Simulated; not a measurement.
# Sm6Sn6, r2SCAN: a self-consistent calculation at fixed positions

Program: an electronic-structure code (development build), plane waves with its own PAW datasets. The cell is a known structure type with other elements put in, at an estimated volume. It was generated, and needn't be a real material.

## Input

Lengths are in Å, energies in eV and positions fractional. Keys for the starting density, mixing and convergence are left out.

```yaml
crystal:
  lattice:
    - [0.0, 4.259076, 0.0]
    - [9.090625, -2.129538, 0.0]
    - [-2.724419, 0.0, -10.579557]
  atoms:
    - { symbol: Sm, position: [0.45971, 0.91942, 0.17264] }
    - { symbol: Sm, position: [0.54029, 0.08058, 0.82736] }
    - { symbol: Sm, position: [0.15659, 0.31318, 0.55126] }
    - { symbol: Sm, position: [0.84341, 0.68682, 0.44874] }
    - { symbol: Sn, position: [0.75885, 0.5177, 0.1994] }
    - { symbol: Sn, position: [0.24115, 0.4823, 0.8006] }
    - { symbol: Sn, position: [0.43676, 0.87352, 0.4173] }
    - { symbol: Sn, position: [0.56324, 0.12648, 0.5827] }
    - { symbol: Sm, position: [0.15828, 0.31656, 0.17774] }
    - { symbol: Sm, position: [0.84172, 0.68344, 0.82226] }
    - { symbol: Sn, position: [0.86261, 0.72522, 0.0809] }
    - { symbol: Sn, position: [0.13739, 0.27478, 0.9191] }
kpoints:
  mp_grid: { grid: [4, 2, 2], shift: [0.5, 0.0, 0.5] }
magnetization:
  spin_polarized: false
scf:
  occupations: { method: fermi_dirac }
  lower_state_search: standard
hamiltonian:
  pseudopotentials: { kind: paw }
  xc: r2scan
basis:
  ecutwfc: 500
```

## Result

- Free energy: -85743.1208 eV per cell, -7145.2601 eV per atom (its zero depends on the PAW datasets)
- Energy extrapolated to zero smearing: -85742.6665 eV per cell
- Valence electrons: 180
- k-points at the start of the run: 8
- Spin: not polarised

Electrons near each atom are the smooth valence density's integral over a sphere (radii in Å: Sm 1.40, Sn 1.40). The spheres may overlap, only waves up to 11 Å⁻¹ are summed, and the values aren't ionic charges.

| Atom | Electrons |
|---|---|
| Sm 1 | 13.84 |
| Sm 2 | 13.84 |
| Sm 3 | 13.84 |
| Sm 4 | 13.84 |
| Sn 5 | 12.63 |
| Sn 6 | 12.63 |
| Sn 7 | 12.62 |
| Sn 8 | 12.62 |
| Sm 9 | 13.87 |
| Sm 10 | 13.87 |
| Sn 11 | 12.63 |
| Sn 12 | 12.63 |

Long-wave Fourier components of the smooth valence density, as its integral over the cell times exp(-iG·r), in electrons:

| h k l | d, Å | Re | Im |
|---|---|---|---|
| 0 0 1 | 10.580 | 7.22 | 0.00 |
| 0 1 0 | 8.803 | -9.36 | 0.00 |
| 0 1 -1 | 7.789 | -31.4 | 0.00 |
| 0 1 1 | 6.064 | 10.5 | 0.00 |
| 0 0 2 | 5.290 | -4.25 | 0.00 |
| 0 1 -2 | 5.135 | 26.2 | 0.00 |
| 0 2 -1 | 4.479 | -27.7 | 0.00 |
| 0 2 0 | 4.402 | -19.4 | 0.00 |
| 1 0 0 | 4.140 | -1.59 | 0.00 |
| 1 -1 0 | 4.140 | -1.60 | 0.00 |
| 0 1 2 | 4.105 | -3.61 | 0.00 |
| 1 0 -1 | 3.934 | 4.65 | 0.00 |
| 1 -1 1 | 3.934 | 4.65 | 0.00 |
| 0 2 -2 | 3.895 | -47.8 | 0.00 |

This state isn't known to be the ground state.
